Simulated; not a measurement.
# Ag5Sr2LaS6, r2SCAN: a self-consistent calculation at fixed positions

Program: an electronic-structure code (development build), plane waves with its own PAW datasets. The cell is a known structure type with other elements put in, at an estimated volume. It was generated, and needn't be a real material.

## Input

Lengths are in Å, energies in eV and positions fractional. Keys for the starting density, mixing and convergence are left out.

```yaml
crystal:
  lattice:
    - [0.0, 4.18557, 0.0]
    - [6.88308, -2.092785, 0.0]
    - [0.930574, 0.0, -11.058763]
  atoms:
    - { symbol: Ag, position: [0.01946, 0.03892, 0.7454] }
    - { symbol: Ag, position: [0.98054, 0.96108, 0.2546] }
    - { symbol: Ag, position: [0.0, 0.0, 0.0] }
    - { symbol: Sr, position: [0.25106, 0.50212, 0.29239] }
    - { symbol: Sr, position: [0.74894, 0.49788, 0.70761] }
    - { symbol: La, position: [0.5, 0.0, 0.5] }
    - { symbol: S, position: [0.157, 0.314, 0.8984] }
    - { symbol: S, position: [0.843, 0.686, 0.1016] }
    - { symbol: S, position: [0.1336, 0.2672, 0.5515] }
    - { symbol: S, position: [0.8664, 0.7328, 0.4485] }
    - { symbol: Ag, position: [0.3505, 0.701, 0.96514] }
    - { symbol: Ag, position: [0.6495, 0.299, 0.03486] }
    - { symbol: S, position: [0.4136, 0.8272, 0.7437] }
    - { symbol: S, position: [0.5864, 0.1728, 0.2563] }
kpoints:
  mp_grid: { grid: [5, 3, 2], shift: [0.5, 0.0, 0.5] }
magnetization:
  spin_polarized: false
scf:
  occupations: { method: fermi_dirac }
  lower_state_search: "off"
hamiltonian:
  pseudopotentials: { kind: paw }
  xc: r2scan
basis:
  ecutwfc: 500
```

## Result

- Free energy: -56846.5218 eV per cell, -4060.4658 eV per atom (its zero depends on the PAW datasets)
- Energy extrapolated to zero smearing: -56846.5218 eV per cell
- Valence electrons: 162
- k-points at the start of the run: 15
- Spin: not polarised

Electrons near each atom are the smooth valence density's integral over a sphere (radii in Å: Ag 1.40, Sr 1.40, La 1.40, S 1.32). The spheres may overlap, only waves up to 11 Å⁻¹ are summed, and the values aren't ionic charges.

| Atom | Electrons |
|---|---|
| Ag 1 | 18.12 |
| Ag 2 | 18.12 |
| Ag 3 | 18.23 |
| Sr 4 | 7.95 |
| Sr 5 | 7.95 |
| La 6 | 8.19 |
| S 7 | 5.44 |
| S 8 | 5.44 |
| S 9 | 5.41 |
| S 10 | 5.41 |
| Ag 11 | 18.05 |
| Ag 12 | 18.05 |
| S 13 | 5.42 |
| S 14 | 5.42 |

Long-wave Fourier components of the smooth valence density, as its integral over the cell times exp(-iG·r), in electrons:

| h k l | d, Å | Re | Im |
|---|---|---|---|
| 0 0 1 | 11.059 | 36.1 | 0.00 |
| 0 1 0 | 6.859 | 32.6 | 0.00 |
| 0 1 1 | 6.061 | 0.80 | 0.00 |
| 0 1 -1 | 5.622 | -1.32 | 0.00 |
| 0 0 2 | 5.529 | 9.37 | 0.00 |
| 0 1 2 | 4.493 | -21.1 | 0.00 |
| 0 1 -2 | 4.138 | -1.07 | 0.00 |
| 1 0 0 | 4.003 | 23.7 | 0.00 |
| 1 -1 0 | 4.003 | 23.7 | 0.00 |
| 1 0 1 | 3.794 | 7.93 | 0.00 |
| 1 -1 -1 | 3.794 | 7.93 | 0.00 |
| 1 0 -1 | 3.735 | -5.47 | 0.00 |
| 1 -1 1 | 3.735 | -5.47 | 0.00 |
| 0 0 3 | 3.686 | 36.6 | 0.00 |

This state isn't known to be the ground state.
